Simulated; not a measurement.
# Bi2Rh2O8, a composed functional: a self-consistent calculation at fixed positions

Program: an electronic-structure code (development build), plane waves with its own PAW datasets. The cell is a known structure type with other elements put in, at an estimated volume. It was generated, and needn't be a real material.

## Input

Lengths are in Å, energies in eV and positions fractional. Keys for the starting density, mixing and convergence are left out.

```yaml
crystal:
  lattice:
    - [3.91986066, 0.0, 0.0]
    - [1.95993033, -7.52220179, 0.0]
    - [0.0, 0.0, -5.62809205]
  atoms:
    - { symbol: Bi, position: [0.3183, 0.3634, 0.75] }
    - { symbol: Bi, position: [0.6817, 0.6366, 0.25] }
    - { symbol: Rh, position: [0.0819, 0.8362, 0.75] }
    - { symbol: Rh, position: [0.9181, 0.1638, 0.25] }
    - { symbol: O, position: [0.0, 0.0, 0.0] }
    - { symbol: O, position: [0.0, 0.0, 0.5] }
    - { symbol: O, position: [0.6105, 0.779, 0.75] }
    - { symbol: O, position: [0.3895, 0.221, 0.25] }
    - { symbol: O, position: [0.1763, 0.6474, 0.513] }
    - { symbol: O, position: [0.8237, 0.3526, 0.013] }
    - { symbol: O, position: [0.8237, 0.3526, 0.487] }
    - { symbol: O, position: [0.1763, 0.6474, 0.987] }
kpoints:
  mp_grid: { grid: [5, 3, 3], shift: [0.5, 0.5, 0.0] }
magnetization:
  spin_polarized: false
scf:
  occupations: { method: fermi_dirac }
  lower_state_search: "off"
hamiltonian:
  pseudopotentials: { kind: paw }
  xc:
    exchange: { pbe: { weight: 1.0, kappa: 0.61, mu: 0.2362 } }
    correlation: lyp
basis:
  ecutwfc: 420
```

## Result

- Free energy: -42147.8691 eV per cell, -3512.3224 eV per atom (its zero depends on the PAW datasets)
- Energy extrapolated to zero smearing: -42147.7145 eV per cell
- Valence electrons: 112
- k-points at the start of the run: 16
- Spin: not polarised

Electrons near each atom are the smooth valence density's integral over a sphere (radii in Å: Bi 1.40, Rh 1.40, O 0.95). The spheres may overlap, only waves up to 11 Å⁻¹ are summed, and the values aren't ionic charges.

| Atom | Electrons |
|---|---|
| Bi 1 | 12.46 |
| Bi 2 | 12.46 |
| Rh 3 | 17.07 |
| Rh 4 | 17.07 |
| O 5 | 5.68 |
| O 6 | 5.68 |
| O 7 | 5.58 |
| O 8 | 5.58 |
| O 9 | 5.64 |
| O 10 | 5.64 |
| O 11 | 5.64 |
| O 12 | 5.64 |

Long-wave Fourier components of the smooth valence density, as its integral over the cell times exp(-iG·r), in electrons:

| h k l | d, Å | Re | Im |
|---|---|---|---|
| 0 1 0 | 7.522 | -1.46 | 0.00 |
| 0 1 1 | 4.506 | -18.5 | 0.00 |
| 0 1 -1 | 4.506 | 18.5 | 0.00 |
| 1 0 0 | 3.793 | 24.5 | 0.00 |
| 1 1 0 | 3.793 | 24.5 | 0.00 |
| 0 2 0 | 3.761 | -19.1 | 0.00 |
| 1 0 1 | 3.146 | 20.9 | 0.00 |
| 1 0 -1 | 3.146 | -20.9 | 0.00 |
| 1 1 1 | 3.146 | -20.9 | 0.00 |
| 1 1 -1 | 3.146 | 20.9 | 0.00 |
| 0 2 1 | 3.127 | -36.9 | 0.00 |
| 0 2 -1 | 3.127 | 36.9 | 0.00 |
| 1 2 0 | 3.088 | 11.6 | 0.00 |
| 1 -1 0 | 3.088 | 11.6 | 0.00 |

This state isn't known to be the ground state.
